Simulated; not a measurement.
# Rh6P4Mg, r2SCAN: a self-consistent calculation at fixed positions

Program: an electronic-structure code (development build), plane waves with its own PAW datasets. The cell is a slab in vacuum. It was generated, and needn't be a real material.

## Input

Lengths are in Å, energies in eV and positions fractional. Keys for the starting density, mixing and convergence are left out.

```yaml
crystal:
  lattice:
    - [6.917434, 0.0, 0.0]
    - [3.570816, 5.88216, 0.0]
    - [0.0, 0.0, 19.0301032]
  atoms:
    - { symbol: Rh, position: [0.197783, 0.613021, 0.44666074] }
    - { symbol: Rh, position: [0.640546, 0.168629, 0.45553014] }
    - { symbol: Rh, position: [0.174246, 0.202281, 0.46113178] }
    - { symbol: Rh, position: [0.514082, 0.976137, 0.53504454] }
    - { symbol: Rh, position: [0.876615, 0.580635, 0.54091394] }
    - { symbol: Rh, position: [0.524092, 0.527596, 0.54141598] }
    - { symbol: P, position: [0.325875, 0.353797, 0.55333926] }
    - { symbol: Mg, position: [0.98125, 0.020752, 0.545847] }
    - { symbol: P, position: [0.811842, 0.392496, 0.45166483] }
    - { symbol: P, position: [0.349101, 0.811528, 0.44814646] }
    - { symbol: P, position: [0.816392, 0.820884, 0.4611726] }
kpoints:
  mp_grid: { grid: [3, 3, 1], shift: [0.5, 0.0, 0.0] }
magnetization:
  spin_polarized: false
scf:
  occupations: { method: gaussian, width: 0.0175 }
  lower_state_search: "off"
hamiltonian:
  pseudopotentials: { kind: paw }
  xc: r2scan
efield:
  axis: 3
  dipole_correction: true
  amplitude: 0.215
basis:
  ecutwfc: 500
```

## Result

- Free energy: -43452.7793 eV per cell, -3950.2527 eV per atom (its zero depends on the PAW datasets)
- Energy extrapolated to zero smearing: -43452.7778 eV per cell
- Valence electrons: 132
- k-points at the start of the run: 5
- Spin: not polarised

Electrons near each atom are the smooth valence density's integral over a sphere (radii in Å: Rh 1.40, P 1.39, Mg 1.40). The spheres may overlap, only waves up to 11 Å⁻¹ are summed, and the values aren't ionic charges.

| Atom | Electrons |
|---|---|
| Rh 1 | 16.57 |
| Rh 2 | 16.70 |
| Rh 3 | 16.63 |
| Rh 4 | 16.68 |
| Rh 5 | 16.59 |
| Rh 6 | 16.46 |
| P 7 | 4.90 |
| Mg 8 | 8.77 |
| P 9 | 5.03 |
| P 10 | 4.98 |
| P 11 | 5.77 |

Long-wave Fourier components of the smooth valence density, as the integral over the cell of the density times exp(-iG·r), in electrons:

| h k l | d, Å | Re | Im |
|---|---|---|---|
| 0 0 1 | 19.030 | -125 | -1.85 |
| 0 0 2 | 9.515 | 106 | 2.91 |
| 0 0 3 | 6.343 | -78.8 | -2.68 |
| 1 1 0 | 6.012 | -7.21 | 7.01 |
| 1 0 0 | 5.913 | -9.23 | -0.24 |
| 0 1 0 | 5.882 | -6.14 | -5.05 |
| 1 1 1 | 5.733 | 12.9 | -8.86 |
| 1 1 -1 | 5.733 | 1.54 | -3.80 |
| 1 0 1 | 5.647 | 2.48 | -3.33 |
| 1 0 -1 | 5.647 | 15.3 | 3.19 |
| 0 1 1 | 5.620 | 1.20 | 3.41 |
| 0 1 -1 | 5.620 | 9.65 | 6.56 |
| 1 1 2 | 5.083 | -18.0 | 8.95 |
| 1 1 -2 | 5.083 | 3.40 | -0.07 |

This state isn't known to be the ground state.
